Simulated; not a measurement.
# BCH, PBE: a self-consistent calculation at fixed positions

Program: an electronic-structure code (development build), plane waves with its own PAW datasets. The system is an isolated atom, molecule or cluster in a periodic box.

## Input

Lengths are in Å, energies in eV and positions fractional. Keys for the starting density, mixing and convergence are left out.

```yaml
crystal:
  lattice:
    - [9.188115, 0.0, 0.0]
    - [0.0, 8.509278, 0.0]
    - [0.0, 0.0, 8.169164]
  atoms:
    - { symbol: B, position: [0.602020996, 0.429728194, 0.447619457] }
    - { symbol: C, position: [0.496353655, 0.503578249, 0.50504641] }
    - { symbol: H, position: [0.397979004, 0.570271806, 0.552380543] }
kpoints:
  mp_grid: { grid: [1, 1, 1], shift: [0.0, 0.0, 0.0] }
magnetization:
  spin_polarized: false
scf:
  occupations: { method: fermi_dirac, width: 0.0182 }
  lower_state_search: "off"
hamiltonian:
  pseudopotentials: { kind: paw }
  xc: pbe
basis:
  ecutwfc: 420
```

## Result

- Free energy: -414.4979 eV per cell, -138.1660 eV per atom (its zero depends on the PAW datasets)
- Energy extrapolated to zero smearing: -414.4697 eV per cell
- Valence electrons: 8
- k-points at the start of the run: 1
- Spin: not polarised

Electrons near each atom are the smooth valence density's integral over a sphere (radii in Å: B 1.15, C 1.06, H 0.66). The spheres may overlap, only waves up to 11 Å⁻¹ are summed, and the values aren't ionic charges.

| Atom | Electrons |
|---|---|
| B 1 | 3.17 |
| C 2 | 4.15 |
| H 3 | 0.78 |

Long-wave Fourier components of the smooth valence density, as its integral over the cell times exp(-iG·r), in electrons:

| h k l | d, Å | Re | Im |
|---|---|---|---|
| 1 0 0 | 9.188 | -6.80 | 0.96 |
| 0 1 0 | 8.509 | -7.01 | -0.64 |
| 0 0 1 | 8.169 | -7.08 | -0.43 |
| 1 1 0 | 6.243 | 6.71 | -0.29 |
| 1 -1 0 | 6.243 | 5.32 | -1.22 |
| 1 0 1 | 6.105 | 6.59 | -0.48 |
| 1 0 -1 | 6.105 | 5.54 | -1.07 |
| 0 1 1 | 5.893 | 5.87 | 0.84 |
| 0 1 -1 | 5.893 | 6.61 | 0.19 |
| 1 1 1 | 4.960 | -6.14 | -0.07 |
| 1 1 -1 | 4.960 | -5.83 | 0.55 |
| 1 -1 1 | 4.960 | -5.51 | 0.84 |
| 1 -1 -1 | 4.960 | -4.08 | 1.12 |
| 2 0 0 | 4.594 | 4.24 | -1.08 |

This state isn't known to be the ground state.
